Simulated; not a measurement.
# F6CrHg, r2SCAN +U: a self-consistent calculation at fixed positions

Program: an electronic-structure code (development build), plane waves with its own PAW datasets. The cell matches entry 1525284 of the Crystallography Open Database, at 0.982 times its volume per atom.

## Input

Lengths are in Å, energies in eV and positions fractional. Keys for the starting density, mixing and convergence are left out.

```yaml
crystal:
  lattice:
    - [2.54838889, 1.4713169, 4.72604882]
    - [-2.54838889, 1.4713169, 4.72604882]
    - [0.0, -2.94262386, 4.72604882]
  atoms:
    - { symbol: F, position: [0.2385, 0.6185, 0.9285] }
    - { symbol: F, position: [0.9285, 0.2385, 0.6185] }
    - { symbol: F, position: [0.6185, 0.9285, 0.2385] }
    - { symbol: F, position: [0.7615, 0.3815, 0.0715] }
    - { symbol: F, position: [0.0715, 0.7615, 0.3815] }
    - { symbol: F, position: [0.3815, 0.0715, 0.7615] }
    - { symbol: Cr, position: [0.0, 0.0, 0.0] }
    - { symbol: Hg, position: [0.5, 0.5, 0.5] }
kpoints:
  mp_grid: { grid: [4, 4, 4], shift: [0.5, 0.5, 0.5] }
magnetization:
  spin_polarized: true
scf:
  occupations: { method: fermi_dirac }
hamiltonian:
  pseudopotentials: { kind: paw }
  xc: r2scan
  hubbard:
    projectors: all-electron-ortho-atomic
    sites: [{ species: Cr, l: d, u_eff: 4.42 }]
basis:
  ecutwfc: 500
```

## Result

- Free energy: -22066.5508 eV per cell, -2758.3188 eV per atom (its zero depends on the PAW datasets)
- Energy extrapolated to zero smearing: -22066.4948 eV per cell
- Valence electrons: 76
- k-points at the start of the run: 12
- Spin: collinear
- Total spin moment of the cell: about 2.0 μB

Electrons near each atom are the smooth valence density's integral over a sphere (radii in Å: F 0.96, Cr 1.40, Hg 1.40). The spheres may overlap, only waves up to 11 Å⁻¹ are summed, and the values aren't ionic charges. The spin moments are the program's own, from other spheres that don't overlap.

| Atom | Electrons | Spin moment, μB |
|---|---|---|
| F 1 | 6.73 | -0.09 |
| F 2 | 6.73 | -0.09 |
| F 3 | 6.73 | -0.09 |
| F 4 | 6.73 | -0.09 |
| F 5 | 6.73 | -0.09 |
| F 6 | 6.73 | -0.09 |
| Cr 7 | 14.48 | 2.21 |
| Hg 8 | 18.35 | -0.18 |

Eigenvalues of the Hubbard occupation matrices (spin up; spin down):

- Cr 7 3d: 0.27 0.27 0.88 0.88 0.95; 0.08 0.08 0.08 0.21 0.21

Long-wave Fourier components of the smooth valence density, as its integral over the cell times exp(-iG·r), in electrons:

| h k l | d, Å | Re | Im |
|---|---|---|---|
| 1 1 1 | 4.726 | 3.75 | 0.00 |
| 0 0 1 | 4.214 | -1.52 | 0.00 |
| 0 1 0 | 4.214 | -1.52 | 0.00 |
| 1 0 0 | 4.214 | -1.52 | 0.00 |
| 0 1 1 | 3.747 | 26.5 | 0.00 |
| 1 0 1 | 3.747 | 26.5 | 0.00 |
| 1 1 0 | 3.747 | 26.5 | 0.00 |
| 1 1 2 | 2.764 | 19.6 | 0.00 |
| 1 2 1 | 2.764 | 19.6 | 0.00 |
| 2 1 1 | 2.764 | 19.6 | 0.00 |
| 0 1 -1 | 2.548 | 4.43 | 0.00 |
| 1 0 -1 | 2.548 | 4.43 | 0.00 |
| 1 -1 0 | 2.548 | 4.43 | 0.00 |
| 1 2 2 | 2.386 | -3.87 | 0.00 |

This state isn't known to be the ground state.
